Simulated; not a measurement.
# CrCl6Mg, a composed functional: a self-consistent calculation at fixed positions

Program: an electronic-structure code (development build), plane waves with its own PAW datasets. The cell is a known structure type with other elements put in, at an estimated volume. It was generated, and needn't be a real material.

## Input

Lengths are in Å, energies in eV and positions fractional. Keys for the starting density, mixing and convergence are left out.

```yaml
crystal:
  lattice:
    - [6.434742, 0.0, 0.0]
    - [-3.217371, 5.572656, 0.0]
    - [0.0, -3.715099, 5.537341]
  atoms:
    - { symbol: Cr, position: [0.0, 0.0, 0.0] }
    - { symbol: Cl, position: [0.245, 0.9, 0.76] }
    - { symbol: Cl, position: [0.86, 0.105, 0.76] }
    - { symbol: Cl, position: [0.655, 0.515, 0.76] }
    - { symbol: Cl, position: [0.755, 0.1, 0.24] }
    - { symbol: Cl, position: [0.14, 0.895, 0.24] }
    - { symbol: Cl, position: [0.345, 0.485, 0.24] }
    - { symbol: Mg, position: [0.5, 0.0, 0.5] }
kpoints:
  mp_grid: { grid: [4, 4, 3], shift: [0.0, 0.0, 0.5] }
magnetization:
  spin_polarized: false
scf:
  occupations: { method: gaussian, width: 0.2244 }
  lower_state_search: "off"
hamiltonian:
  pseudopotentials: { kind: paw }
  xc: { exchange: { b88: 0.44, pbe: 0.56 }, correlation: pbe }
basis:
  ecutwfc: 420
```

## Result

- Free energy: -11800.3786 eV per cell, -1475.0473 eV per atom (its zero depends on the PAW datasets)
- Energy extrapolated to zero smearing: -11800.2318 eV per cell
- Valence electrons: 66
- k-points at the start of the run: 26
- Spin: not polarised

Electrons near each atom are the smooth valence density's integral over a sphere (radii in Å: Cr 1.40, Cl 1.28, Mg 1.40). The spheres may overlap, only waves up to 11 Å⁻¹ are summed, and the values aren't ionic charges.

| Atom | Electrons |
|---|---|
| Cr 1 | 13.33 |
| Cl 2 | 6.21 |
| Cl 3 | 6.21 |
| Cl 4 | 6.21 |
| Cl 5 | 6.21 |
| Cl 6 | 6.21 |
| Cl 7 | 6.21 |
| Mg 8 | 9.02 |

Long-wave Fourier components of the smooth valence density, as its integral over the cell times exp(-iG·r), in electrons:

| h k l | d, Å | Re | Im |
|---|---|---|---|
| 0 0 1 | 5.537 | 5.60 | 0.00 |
| 0 1 -1 | 5.283 | 4.57 | 0.00 |
| 1 0 0 | 5.283 | 4.57 | 0.00 |
| 1 -1 0 | 5.283 | 4.57 | 0.00 |
| 0 1 0 | 4.628 | 25.7 | 0.00 |
| 1 0 -1 | 4.628 | 25.7 | 0.00 |
| 1 -1 1 | 4.628 | 25.7 | 0.00 |
| 0 1 -2 | 3.330 | 12.3 | 0.00 |
| 1 0 1 | 3.330 | 12.3 | 0.00 |
| 1 -1 -1 | 3.330 | 12.3 | 0.00 |
| 1 1 -1 | 3.217 | 6.78 | 0.00 |
| 1 -2 1 | 3.217 | 6.78 | 0.00 |
| 2 -1 0 | 3.217 | 6.78 | 0.00 |
| 1 0 -2 | 2.854 | 1.82 | 0.00 |

This state isn't known to be the ground state.
